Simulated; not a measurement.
# BiAgCs2Br6, HSE06: a self-consistent calculation at fixed positions

Program: an electronic-structure code (development build), plane waves with its own PAW datasets. The cell is strained, with displaced atoms. It was generated, and needn't be a real material.

## Input

Lengths are in Å, energies in eV and positions fractional. Keys for the starting density, mixing and convergence are left out.

```yaml
crystal:
  lattice:
    - [0.045168, 5.752572, 5.468936]
    - [6.18545, -0.145401, 5.659506]
    - [5.832343, 5.590034, 0.207707]
  atoms:
    - { symbol: Bi, position: [0.998674, 0.970083, 0.006381] }
    - { symbol: Ag, position: [0.545643, 0.460473, 0.475974] }
    - { symbol: Cs, position: [0.312916, 0.214838, 0.252825] }
    - { symbol: Cs, position: [0.732028, 0.796184, 0.752182] }
    - { symbol: Br, position: [0.203402, 0.732652, 0.275998] }
    - { symbol: Br, position: [0.281638, 0.749721, 0.669385] }
    - { symbol: Br, position: [0.777923, 0.23098, 0.73199] }
    - { symbol: Br, position: [0.710164, 0.298331, 0.282583] }
    - { symbol: Br, position: [0.26007, 0.280398, 0.723954] }
    - { symbol: Br, position: [0.772632, 0.736839, 0.277961] }
kpoints:
  mp_grid: { grid: [2, 2, 2], shift: [0, 0, 0] }
magnetization:
  spin_polarized: false
scf:
  occupations: { method: gaussian, width: 0.0193 }
hamiltonian:
  pseudopotentials: { kind: paw }
  xc: hse06
basis:
  ecutwfc: 420
```

## Result

The hybrid ran on the mesh above. Its free energy and density were then corrected to a 3×3×3 mesh, by adding the change that a PBE run showed between the two meshes.

- Free energy: -48064.8451 eV per cell, -4806.4845 eV per atom (its zero depends on the PAW datasets)
- Valence electrons: 94
- k-points at the start of the run: 8
- Spin: not polarised

Electrons near each atom are the smooth valence density's integral over a sphere (radii in Å: Bi 1.40, Ag 1.40, Cs 1.40, Br 1.40). The spheres may overlap, only waves up to 11 Å⁻¹ are summed, and the values aren't ionic charges.

| Atom | Electrons |
|---|---|
| Bi 1 | 12.59 |
| Ag 2 | 18.34 |
| Cs 3 | 6.68 |
| Cs 4 | 6.68 |
| Br 5 | 6.10 |
| Br 6 | 6.04 |
| Br 7 | 6.11 |
| Br 8 | 6.46 |
| Br 9 | 6.13 |
| Br 10 | 6.17 |

Long-wave Fourier components of the smooth valence density, as its integral over the cell times exp(-iG·r), in electrons:

| h k l | d, Å | Re | Im |
|---|---|---|---|
| 0 1 0 | 6.856 | -4.14 | -1.81 |
| 1 1 1 | 6.648 | -6.10 | -0.17 |
| 1 0 0 | 6.560 | -6.74 | 5.35 |
| 0 0 1 | 6.330 | -12.1 | -3.48 |
| 0 1 1 | 5.969 | 27.6 | 9.32 |
| 1 0 1 | 5.738 | 27.1 | -0.28 |
| 1 1 0 | 5.451 | 26.5 | 5.94 |
| 1 -1 0 | 4.250 | 23.5 | -12.0 |
| 1 2 1 | 4.173 | 24.6 | 12.0 |
| 1 1 2 | 4.032 | 26.1 | -0.59 |
| 2 1 1 | 3.963 | 25.1 | -2.90 |
| 0 1 -1 | 3.941 | 24.4 | 0.23 |
| 1 0 -1 | 3.892 | 24.1 | -4.53 |
| 0 2 1 | 3.683 | -1.42 | -5.65 |

This state isn't known to be the ground state.
